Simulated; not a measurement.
# Os2O4, PBE +U with spin-orbit coupling: a self-consistent calculation at fixed positions

Program: an electronic-structure code (development build), plane waves with its own PAW datasets. The cell is a known structure type with other elements put in, at an estimated volume. It was generated, and needn't be a real material.

## Input

Lengths are in Å, energies in eV and positions fractional. Keys for the starting density, mixing and convergence are left out.

```yaml
crystal:
  lattice:
    - [4.54021491, 0.0, 0.0]
    - [0.0, 4.54021491, 0.0]
    - [0.0, 0.0, 2.98451788]
  atoms:
    - { symbol: Os, position: [0.0, 0.0, 0.0] }
    - { symbol: Os, position: [0.5, 0.5, 0.5] }
    - { symbol: O, position: [0.304, 0.304, 0.0] }
    - { symbol: O, position: [0.696, 0.696, 0.0] }
    - { symbol: O, position: [0.804, 0.196, 0.5] }
    - { symbol: O, position: [0.196, 0.804, 0.5] }
kpoints:
  mp_grid: { grid: [4, 4, 6], shift: [0.0, 0.0, 0.5] }
magnetization:
  noncollinear: true
  spin_orbit: true
scf:
  occupations: { method: fermi_dirac }
hamiltonian:
  pseudopotentials: { kind: paw_fr }
  xc: pbe
  hubbard:
    projectors: all-electron-ortho-atomic
    sites: [{ species: Os, l: d, u_eff: 3.81 }]
basis:
  ecutwfc: 420
```

## Result

- Free energy: -25085.7920 eV per cell, -4180.9653 eV per atom (its zero depends on the PAW datasets)
- Energy extrapolated to zero smearing: -25085.7787 eV per cell
- Valence electrons: 56
- k-points at the start of the run: 18
- Spin: spinor wavefunctions, with every site's spin moment under 0.01 μB

Electrons near each atom are the smooth valence density's integral over a sphere (radii in Å: Os 1.40, O 0.95). The spheres may overlap, only waves up to 11 Å⁻¹ are summed, and the values aren't ionic charges.

| Atom | Electrons |
|---|---|
| Os 1 | 15.73 |
| Os 2 | 15.73 |
| O 3 | 5.88 |
| O 4 | 5.88 |
| O 5 | 5.88 |
| O 6 | 5.88 |

Eigenvalues of the Hubbard occupation matrices (spin and orbital together):

- Os 1 5d: 0.37 0.37 0.38 0.38 0.39 0.39 0.93 0.93 0.98 0.98
- Os 2 5d: 0.37 0.37 0.38 0.38 0.39 0.39 0.93 0.93 0.98 0.98

Long-wave Fourier components of the smooth valence density, as its integral over the cell times exp(-iG·r), in electrons:

| h k l | d, Å | Re | Im |
|---|---|---|---|
| 1 1 0 | 3.210 | 21.1 | 0.00 |
| 1 -1 0 | 3.210 | 21.1 | 0.00 |
| 0 1 1 | 2.494 | 9.38 | 0.00 |
| 0 1 -1 | 2.494 | 9.38 | 0.00 |
| 1 0 1 | 2.494 | 9.38 | 0.00 |
| 1 0 -1 | 2.494 | 9.38 | 0.00 |
| 0 2 0 | 2.270 | 1.89 | 0.00 |
| 2 0 0 | 2.270 | 1.89 | 0.00 |
| 1 1 1 | 2.186 | -11.9 | 0.00 |
| 1 1 -1 | 2.186 | -11.9 | 0.00 |
| 1 -1 1 | 2.186 | 11.9 | 0.00 |
| 1 -1 -1 | 2.186 | 11.9 | 0.00 |
| 1 2 0 | 2.030 | 7.38 | 0.00 |
| 1 -2 0 | 2.030 | -7.38 | 0.00 |

A later search on this cell and these settings reached a lower state, so the state above isn't the ground state.
